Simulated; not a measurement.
# Ni2Au, PBE +U: a self-consistent calculation at fixed positions

Program: an electronic-structure code (development build), plane waves with its own PAW datasets. The cell is a known structure type with other elements put in, then strained and with its atoms displaced. It was generated, and needn't be a real material.

## Input

Lengths are in Å, energies in eV and positions fractional. Keys for the starting density, mixing and convergence are left out.

```yaml
crystal:
  lattice:
    - [-0.004643, 3.184555, 0.005177]
    - [3.208391, -0.004643, 0.132367]
    - [1.43206, 1.583315, -4.060012]
  atoms:
    - { symbol: Ni, position: [0.474912, 0.33998, 0.321367] }
    - { symbol: Ni, position: [0.602335, 0.641558, 0.6651] }
    - { symbol: Au, position: [0.988146, 0.894156, 0.003498] }
kpoints:
  mp_grid: { grid: [6, 6, 5], shift: [0.0, 0.5, 0.5] }
magnetization:
  spin_polarized: false
scf:
  occupations: { method: gaussian, width: 0.0644 }
  lower_state_search: "off"
hamiltonian:
  pseudopotentials: { kind: paw }
  xc: pbe
  hubbard:
    projectors: all-electron-ortho-atomic
    sites: [{ species: Ni, l: d, u_eff: 6.28 }]
basis:
  ecutwfc: 420
```

## Result

- Free energy: -24821.4359 eV per cell, -8273.8120 eV per atom (its zero depends on the PAW datasets)
- Energy extrapolated to zero smearing: -24821.4330 eV per cell
- Valence electrons: 55
- k-points at the start of the run: 90
- Spin: not polarised

Electrons near each atom are the smooth valence density's integral over a sphere (radii in Å: Ni 1.38, Au 1.40). The spheres may overlap, only waves up to 11 Å⁻¹ are summed, and the values aren't ionic charges.

| Atom | Electrons |
|---|---|
| Ni 1 | 17.99 |
| Ni 2 | 17.86 |
| Au 3 | 18.07 |

Eigenvalues of the Hubbard occupation matrices (for one spin):

- Ni 1 3d: 0.72 0.94 0.95 0.96 0.97
- Ni 2 3d: 0.78 0.91 0.94 0.95 0.96

Long-wave Fourier components of the smooth valence density, as its integral over the cell times exp(-iG·r), in electrons:

| h k l | d, Å | Re | Im |
|---|---|---|---|
| 0 0 1 | 4.118 | -0.05 | -0.93 |
| 0 1 0 | 3.069 | -6.78 | 6.44 |
| 1 0 0 | 2.974 | -12.8 | 6.93 |
| 1 0 1 | 2.967 | 14.0 | 0.09 |
| 0 1 1 | 2.903 | -2.77 | 5.62 |
| 1 -1 0 | 2.261 | 25.9 | -10.5 |
| 1 1 1 | 2.254 | 23.6 | 3.09 |
| 0 1 -1 | 2.174 | 28.6 | 5.43 |
| 1 0 -1 | 2.083 | 23.8 | -4.05 |
| 1 0 2 | 2.076 | 25.4 | -2.60 |
| 0 0 2 | 2.059 | -4.63 | -1.34 |
| 1 -1 1 | 2.030 | -11.9 | 0.54 |
| 1 1 0 | 2.029 | 10.0 | 4.01 |
| 0 1 2 | 2.004 | 26.7 | 7.13 |

This state isn't known to be the ground state.
